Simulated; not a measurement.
# BeF6Re, PBEsol with spin-orbit coupling: a self-consistent calculation at fixed positions

Program: an electronic-structure code (development build), plane waves with its own PAW datasets. The cell is a known structure type with other elements put in, at an estimated volume. It was generated, and needn't be a real material.

## Input

Lengths are in Å, energies in eV and positions fractional. Keys for the starting density, mixing and convergence are left out.

```yaml
crystal:
  lattice:
    - [4.964162, 0.0, 0.0]
    - [-2.482081, 4.299095, 0.0]
    - [0.0, -2.86606, 4.271851]
  atoms:
    - { symbol: Be, position: [0.0, 0.0, 0.0] }
    - { symbol: F, position: [0.245, 0.9, 0.76] }
    - { symbol: F, position: [0.86, 0.105, 0.76] }
    - { symbol: F, position: [0.655, 0.515, 0.76] }
    - { symbol: F, position: [0.755, 0.1, 0.24] }
    - { symbol: F, position: [0.14, 0.895, 0.24] }
    - { symbol: F, position: [0.345, 0.485, 0.24] }
    - { symbol: Re, position: [0.5, 0.0, 0.5], spin: 2, spin_axis: [0.30754, 0.39909, 0.8638] }
kpoints:
  mp_grid: { grid: [5, 5, 4], shift: [0.0, 0.0, 0.0] }
magnetization:
  noncollinear: true
  spin_orbit: true
scf:
  occupations: { method: fermi_dirac, width: 0.0121 }
hamiltonian:
  pseudopotentials: { kind: paw_fr }
  xc: pbesol
basis:
  ecutwfc: 420
```

## Result

- Free energy: -15658.2957 eV per cell, -1957.2870 eV per atom (its zero depends on the PAW datasets)
- Energy extrapolated to zero smearing: -15658.2957 eV per cell
- Valence electrons: 59
- k-points at the start of the run: 51
- Spin: spinor wavefunctions
- Total spin moment of the cell: about (-0.7, 2.8, 0.2) μB

Electrons near each atom are the smooth valence density's integral over a sphere (radii in Å: Be 1.31, F 0.96, Re 1.40). The spheres may overlap, only waves up to 11 Å⁻¹ are summed, and the values aren't ionic charges. The spin moments are the program's own, under a smooth weight round each atom that overlaps its neighbours', so an atom can show some of a neighbour's spin and they needn't add up to the total.

| Atom | Electrons | Spin moment (x, y, z), μB |
|---|---|---|
| Be 1 | 2.94 | -0.01, 0.05, 0.00 |
| F 2 | 6.78 | -0.07, 0.24, 0.02 |
| F 3 | 6.78 | -0.06, 0.24, 0.02 |
| F 4 | 6.78 | -0.06, 0.24, 0.01 |
| F 5 | 6.78 | -0.07, 0.24, 0.02 |
| F 6 | 6.78 | -0.06, 0.24, 0.02 |
| F 7 | 6.78 | -0.06, 0.24, 0.01 |
| Re 8 | 14.53 | -0.46, 1.74, 0.11 |

Long-wave Fourier components of the smooth valence density, as its integral over the cell times exp(-iG·r), in electrons:

| h k l | d, Å | Re | Im |
|---|---|---|---|
| 0 0 1 | 4.272 | -7.41 | 0.00 |
| 0 1 -1 | 4.076 | -8.21 | 0.00 |
| 1 0 0 | 4.076 | -8.21 | 0.00 |
| 1 -1 0 | 4.076 | -8.21 | 0.00 |
| 0 1 0 | 3.570 | 17.0 | 0.00 |
| 1 0 -1 | 3.570 | 17.0 | 0.00 |
| 1 -1 1 | 3.570 | 17.0 | 0.00 |
| 1 0 1 | 2.569 | 1.13 | 0.00 |
| 1 -1 -1 | 2.569 | 1.13 | 0.00 |
| 0 1 -2 | 2.569 | 1.12 | 0.00 |
| 1 1 -1 | 2.482 | -6.03 | 0.00 |
| 1 -2 1 | 2.482 | -6.03 | 0.00 |
| 2 -1 0 | 2.482 | -6.02 | 0.00 |
| 0 1 1 | 2.201 | -5.70 | 0.00 |

This state isn't known to be the ground state.
